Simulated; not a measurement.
# Mg2Si2Ce, a composed functional: a self-consistent calculation at fixed positions

Program: an electronic-structure code (development build), plane waves with its own PAW datasets. The cell is strained, with displaced atoms. It was generated, and needn't be a real material.

## Input

Lengths are in Å, energies in eV and positions fractional. Keys for the starting density, mixing and convergence are left out.

```yaml
crystal:
  lattice:
    - [4.288976, 0.00697, 0.002605]
    - [0.00697, 4.286254, -0.025247]
    - [0.003534, -0.034247, 5.956893]
  atoms:
    - { symbol: Mg, position: [0.987726, 0.501174, 0.510012] }
    - { symbol: Mg, position: [0.505906, 0.005197, 0.500773] }
    - { symbol: Si, position: [0.504713, 0.507644, 0.242238] }
    - { symbol: Si, position: [0.503734, 0.505769, 0.764729] }
    - { symbol: Ce, position: [0.995027, 0.993714, 0.003992] }
kpoints:
  mp_grid: { grid: [4, 4, 3], shift: [0.5, 0.0, 0.0] }
magnetization:
  spin_polarized: false
scf:
  occupations: { method: fermi_dirac }
  lower_state_search: standard
hamiltonian:
  pseudopotentials: { kind: paw }
  xc: { exchange: r2scan, correlation: pbesol }
basis:
  ecutwfc: 500
```

## Result

- Free energy: -11740.9622 eV per cell, -2348.1924 eV per atom (its zero depends on the PAW datasets)
- Energy extrapolated to zero smearing: -11740.8638 eV per cell
- Valence electrons: 40
- k-points at the start of the run: 24
- Spin: not polarised

Electrons near each atom are the smooth valence density's integral over a sphere (radii in Å: Mg 1.40, Si 1.40, Ce 1.40). The spheres may overlap, only waves up to 11 Å⁻¹ are summed, and the values aren't ionic charges.

| Atom | Electrons |
|---|---|
| Mg 1 | 9.10 |
| Mg 2 | 9.10 |
| Si 3 | 3.31 |
| Si 4 | 3.32 |
| Ce 5 | 9.20 |

Long-wave Fourier components of the smooth valence density, as its integral over the cell times exp(-iG·r), in electrons:

| h k l | d, Å | Re | Im |
|---|---|---|---|
| 0 0 1 | 5.957 | -8.32 | 0.37 |
| 1 0 0 | 4.289 | 2.66 | 1.30 |
| 0 1 0 | 4.286 | 2.68 | 0.28 |
| 0 1 -1 | 3.498 | 5.41 | 1.01 |
| 1 0 1 | 3.483 | 5.42 | -0.39 |
| 1 0 -1 | 3.478 | 5.45 | -0.99 |
| 0 1 1 | 3.460 | 5.37 | -0.15 |
| 1 1 0 | 3.037 | -7.45 | 0.17 |
| 1 -1 0 | 3.027 | -7.47 | -0.58 |
| 0 0 2 | 2.978 | 16.1 | -1.08 |
| 1 1 -1 | 2.713 | 17.3 | 0.81 |
| 1 -1 1 | 2.708 | 17.3 | -0.03 |
| 1 1 1 | 2.697 | 17.2 | -0.29 |
| 1 -1 -1 | 2.688 | 17.1 | 1.06 |

This state isn't known to be the ground state.
